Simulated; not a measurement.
# BaIr2In8, PBE: a self-consistent calculation at fixed positions

Program: an electronic-structure code (development build), plane waves with its own PAW datasets. The cell is a crystal's, with a point defect. It was generated, and needn't be a real material.

## Input

Lengths are in Å, energies in eV and positions fractional. Keys for the starting density, mixing and convergence are left out.

```yaml
crystal:
  lattice:
    - [8.63755, 0.02773, -0.038976]
    - [0.014105, 4.373923, 0.013964]
    - [-0.035659, 0.025115, 7.805216]
  atoms:
    - { symbol: Ba, position: [0.74661, 0.984058, 0.393141] }
    - { symbol: Ir, position: [0.248139, 0.009542, 0.180383] }
    - { symbol: Ir, position: [0.759341, 0.002904, 0.825423] }
    - { symbol: In, position: [0.083029, 0.507076, 0.295275] }
    - { symbol: In, position: [0.429132, 0.498397, 0.30559] }
    - { symbol: In, position: [0.566721, 0.498965, 0.703896] }
    - { symbol: In, position: [0.931673, 0.51129, 0.709684] }
    - { symbol: In, position: [0.253569, 0.511314, 0.935717] }
    - { symbol: In, position: [0.750381, 0.505657, 0.047072] }
    - { symbol: In, position: [0.99429, 0.01617, 0.000601] }
    - { symbol: In, position: [0.49342, 0.982731, 0.99453] }
kpoints:
  mp_grid: { grid: [2, 4, 3], shift: [0.0, 0.0, 0.0] }
magnetization:
  spin_polarized: false
scf:
  occupations: { method: fermi_dirac }
  lower_state_search: "off"
hamiltonian:
  pseudopotentials: { kind: paw }
  xc: pbe
basis:
  ecutwfc: 420
```

## Result

- Free energy: -74604.1287 eV per cell, -6782.1935 eV per atom (its zero depends on the PAW datasets)
- Energy extrapolated to zero smearing: -74604.0260 eV per cell
- Valence electrons: 148
- k-points at the start of the run: 14
- Spin: not polarised

Electrons near each atom are the smooth valence density's integral over a sphere (radii in Å: Ba 1.40, Ir 1.40, In 1.40). The spheres may overlap, only waves up to 11 Å⁻¹ are summed, and the values aren't ionic charges.

| Atom | Electrons |
|---|---|
| Ba 1 | 7.40 |
| Ir 2 | 16.02 |
| Ir 3 | 16.11 |
| In 4 | 11.47 |
| In 5 | 11.45 |
| In 6 | 11.44 |
| In 7 | 11.47 |
| In 8 | 11.46 |
| In 9 | 11.58 |
| In 10 | 11.73 |
| In 11 | 11.61 |

Long-wave Fourier components of the smooth valence density, as its integral over the cell times exp(-iG·r), in electrons:

| h k l | d, Å | Re | Im |
|---|---|---|---|
| 1 0 0 | 8.637 | 0.23 | 7.16 |
| 0 0 1 | 7.805 | 39.3 | -3.49 |
| 1 0 -1 | 5.817 | 34.2 | -4.44 |
| 1 0 1 | 5.765 | -31.2 | -3.56 |
| 0 1 0 | 4.374 | -7.12 | 1.62 |
| 2 0 0 | 4.319 | -7.99 | 2.24 |
| 1 1 0 | 3.912 | 0.66 | 4.95 |
| 0 0 2 | 3.902 | -12.2 | 8.78 |
| 1 -1 0 | 3.892 | 2.08 | 6.69 |
| 0 1 1 | 3.826 | 17.8 | -4.09 |
| 0 1 -1 | 3.805 | 19.0 | 3.93 |
| 2 0 -1 | 3.793 | -9.28 | -1.92 |
| 2 0 1 | 3.764 | -15.1 | 6.86 |
| 1 0 -2 | 3.568 | 1.95 | 4.09 |

This state isn't known to be the ground state.
